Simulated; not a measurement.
# Te4Se2Lu2, r2SCAN: a self-consistent calculation at fixed positions

Program: an electronic-structure code (development build), plane waves with its own PAW datasets. The cell is a known structure type with other elements put in, then strained and with its atoms displaced. It was generated, and needn't be a real material.

## Input

Lengths are in Å, energies in eV and positions fractional. Keys for the starting density, mixing and convergence are left out.

```yaml
crystal:
  lattice:
    - [4.021369, 0.074591, 0.117674]
    - [1.790139, -12.572232, 0.246671]
    - [-0.118002, 0.063705, -4.126117]
  atoms:
    - { symbol: Te, position: [0.916956, 0.150087, 0.733295] }
    - { symbol: Te, position: [0.056017, 0.862885, 0.232618] }
    - { symbol: Te, position: [0.582522, 0.857012, 0.798051] }
    - { symbol: Te, position: [0.443038, 0.157327, 0.254232] }
    - { symbol: Se, position: [0.331961, 0.395075, 0.737617] }
    - { symbol: Se, position: [0.716888, 0.589024, 0.256818] }
    - { symbol: Lu, position: [0.204493, 0.648701, 0.743072] }
    - { symbol: Lu, position: [0.8649, 0.350011, 0.268244] }
kpoints:
  mp_grid: { grid: [5, 2, 5], shift: [0.0, 0.0, 0.0] }
magnetization:
  spin_polarized: false
scf:
  occupations: { method: fermi_dirac, width: 0.0634 }
  lower_state_search: "off"
hamiltonian:
  pseudopotentials: { kind: paw }
  xc: r2scan
basis:
  ecutwfc: 500
```

## Result

- Free energy: -68429.8712 eV per cell, -8553.7339 eV per atom (its zero depends on the PAW datasets)
- Energy extrapolated to zero smearing: -68429.8532 eV per cell
- Valence electrons: 146
- k-points at the start of the run: 26
- Spin: not polarised

Electrons near each atom are the smooth valence density's integral over a sphere (radii in Å: Te 1.40, Se 1.40, Lu 1.40). The spheres may overlap, only waves up to 11 Å⁻¹ are summed, and the values aren't ionic charges.

| Atom | Electrons |
|---|---|
| Te 1 | 14.24 |
| Te 2 | 14.25 |
| Te 3 | 14.26 |
| Te 4 | 14.26 |
| Se 5 | 15.17 |
| Se 6 | 15.13 |
| Lu 7 | 22.65 |
| Lu 8 | 22.76 |

Long-wave Fourier components of the smooth valence density, as its integral over the cell times exp(-iG·r), in electrons:

| h k l | d, Å | Re | Im |
|---|---|---|---|
| 0 1 0 | 12.598 | -17.1 | -3.01 |
| 0 2 0 | 6.299 | -18.5 | 2.21 |
| 0 3 0 | 4.199 | 0.92 | 7.05 |
| 0 0 1 | 4.119 | -1.54 | -0.46 |
| 1 0 0 | 3.987 | 9.55 | 0.70 |
| 0 1 -1 | 3.953 | 22.3 | 5.89 |
| 1 1 0 | 3.942 | 10.4 | 0.48 |
| 0 1 1 | 3.879 | -11.9 | 6.53 |
| 1 -1 0 | 3.676 | -15.9 | 4.98 |
| 1 2 0 | 3.570 | -15.8 | 7.10 |
| 0 2 -1 | 3.499 | -13.7 | 5.46 |
| 0 2 1 | 3.398 | 13.5 | 1.99 |
| 1 -2 0 | 3.199 | 3.13 | -1.72 |
| 0 4 0 | 3.150 | -77.9 | 1.70 |

This state isn't known to be the ground state.
